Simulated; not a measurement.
# Pd2CeGa3, r2SCAN: a self-consistent calculation at fixed positions

Program: an electronic-structure code (development build), plane waves with its own PAW datasets. The cell is strained, with displaced atoms. It was generated, and needn't be a real material.

## Input

Lengths are in Å, energies in eV and positions fractional. Keys for the starting density, mixing and convergence are left out.

```yaml
crystal:
  lattice:
    - [5.44102, 0.026639, -0.00889]
    - [-2.69744, 4.732507, -0.05827]
    - [-0.007007, -0.057082, 4.308257]
  atoms:
    - { symbol: Pd, position: [0.356167, 0.634057, 0.979576] }
    - { symbol: Pd, position: [0.678999, 0.325503, 0.998193] }
    - { symbol: Ce, position: [0.004186, 0.009705, 0.003377] }
    - { symbol: Ga, position: [0.43236, 0.990505, 0.455999] }
    - { symbol: Ga, position: [0.489396, 0.507458, 0.482038] }
    - { symbol: Ga, position: [0.01099, 0.522749, 0.501312] }
kpoints:
  mp_grid: { grid: [4, 4, 4], shift: [0.5, 0.5, 0.5] }
magnetization:
  spin_polarized: false
scf:
  occupations: { method: gaussian, width: 0.0791 }
  lower_state_search: standard
hamiltonian:
  pseudopotentials: { kind: paw }
  xc: r2scan
basis:
  ecutwfc: 500
```

## Result

- Free energy: -31936.0339 eV per cell, -5322.6723 eV per atom (its zero depends on the PAW datasets)
- Energy extrapolated to zero smearing: -31936.0220 eV per cell
- Valence electrons: 87
- k-points at the start of the run: 32
- Spin: not polarised

Electrons near each atom are the smooth valence density's integral over a sphere (radii in Å: Pd 1.40, Ce 1.40, Ga 1.40). The spheres may overlap, only waves up to 11 Å⁻¹ are summed, and the values aren't ionic charges.

| Atom | Electrons |
|---|---|
| Pd 1 | 17.51 |
| Pd 2 | 17.37 |
| Ce 3 | 9.23 |
| Ga 4 | 12.16 |
| Ga 5 | 12.25 |
| Ga 6 | 12.18 |

Long-wave Fourier components of the smooth valence density, as its integral over the cell times exp(-iG·r), in electrons:

| h k l | d, Å | Re | Im |
|---|---|---|---|
| 0 1 0 | 4.744 | -20.0 | 0.10 |
| 1 0 0 | 4.740 | -18.0 | -4.52 |
| 1 -1 0 | 4.700 | -14.2 | -0.43 |
| 0 0 1 | 4.307 | 4.48 | -2.18 |
| 0 1 -1 | 3.232 | 1.79 | -1.69 |
| 1 0 -1 | 3.213 | 0.37 | 4.10 |
| 1 -1 1 | 3.192 | 1.73 | 6.09 |
| 1 0 1 | 3.163 | 0.27 | 8.69 |
| 1 -1 -1 | 3.159 | 6.15 | 4.46 |
| 0 1 1 | 3.148 | -0.04 | -7.22 |
| 1 1 0 | 2.746 | 17.8 | -2.03 |
| 1 -2 0 | 2.723 | 15.0 | -9.37 |
| 2 -1 0 | 2.720 | 12.6 | -2.78 |
| 0 2 0 | 2.372 | 19.3 | -4.02 |

This state isn't known to be the ground state.
